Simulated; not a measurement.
# Cs2Y2Zn2Te6, r2SCAN: a self-consistent calculation at fixed positions

Program: an electronic-structure code (development build), plane waves with its own PAW datasets. The cell is strained, with displaced atoms. It was generated, and needn't be a real material.

## Input

Lengths are in Å, energies in eV and positions fractional. Keys for the starting density, mixing and convergence are left out.

```yaml
crystal:
  lattice:
    - [4.326827, -0.002547, -0.016697]
    - [2.168265, -8.218895, 0.025771]
    - [0.044196, 0.047409, -11.456584]
  atoms:
    - { symbol: Cs, position: [0.75214, 0.510496, 0.767289] }
    - { symbol: Cs, position: [0.245389, 0.468505, 0.254868] }
    - { symbol: "Y", position: [0.004009, 0.965107, 0.983775] }
    - { symbol: "Y", position: [0.982504, 0.991499, 0.507285] }
    - { symbol: Zn, position: [0.480355, 0.073582, 0.75559] }
    - { symbol: Zn, position: [0.55562, 0.881649, 0.250365] }
    - { symbol: Te, position: [0.400459, 0.218465, 0.92917] }
    - { symbol: Te, position: [0.617505, 0.79628, 0.424207] }
    - { symbol: Te, position: [0.643829, 0.726742, 0.063901] }
    - { symbol: Te, position: [0.406808, 0.231633, 0.547079] }
    - { symbol: Te, position: [0.1205, 0.885353, 0.77217] }
    - { symbol: Te, position: [0.959836, 0.122117, 0.239872] }
kpoints:
  mp_grid: { grid: [4, 3, 2], shift: [0.0, 0.0, 0.5] }
magnetization:
  spin_polarized: false
scf:
  occupations: { method: methfessel_paxton, width: 0.0157 }
  lower_state_search: "off"
hamiltonian:
  pseudopotentials: { kind: paw }
  xc: r2scan
basis:
  ecutwfc: 500
```

## Result

- Free energy: -67723.2230 eV per cell, -5643.6019 eV per atom (its zero depends on the PAW datasets)
- Energy extrapolated to zero smearing: -67723.2230 eV per cell
- Valence electrons: 160
- k-points at the start of the run: 12
- Spin: not polarised

Electrons near each atom are the smooth valence density's integral over a sphere (radii in Å: Cs 1.40, Y 1.40, Zn 1.40, Te 1.40). The spheres may overlap, only waves up to 11 Å⁻¹ are summed, and the values aren't ionic charges.

| Atom | Electrons |
|---|---|
| Cs 1 | 6.69 |
| Cs 2 | 6.70 |
| Y 3 | 8.96 |
| Y 4 | 8.90 |
| Zn 5 | 11.52 |
| Zn 6 | 11.69 |
| Te 7 | 14.35 |
| Te 8 | 14.60 |
| Te 9 | 14.30 |
| Te 10 | 14.25 |
| Te 11 | 14.45 |
| Te 12 | 14.20 |

Long-wave Fourier components of the smooth valence density, as its integral over the cell times exp(-iG·r), in electrons:

| h k l | d, Å | Re | Im |
|---|---|---|---|
| 0 0 1 | 11.456 | 3.77 | -0.70 |
| 0 1 0 | 8.217 | 51.0 | 3.20 |
| 0 1 -1 | 6.704 | -15.9 | -0.07 |
| 0 1 1 | 6.651 | 10.1 | 7.72 |
| 0 0 2 | 5.728 | -6.25 | 9.81 |
| 0 1 -2 | 4.718 | -3.73 | -8.27 |
| 0 1 2 | 4.681 | -7.19 | 5.56 |
| 1 1 0 | 4.185 | -18.4 | -2.00 |
| 1 0 0 | 4.183 | -20.2 | 1.40 |
| 0 2 0 | 4.109 | -12.7 | 2.45 |
| 1 0 1 | 3.941 | 21.4 | -2.42 |
| 1 1 1 | 3.938 | -12.4 | 0.17 |
| 1 1 -1 | 3.925 | 18.1 | -9.17 |
| 1 0 -1 | 3.917 | -14.6 | 2.75 |

This state isn't known to be the ground state.
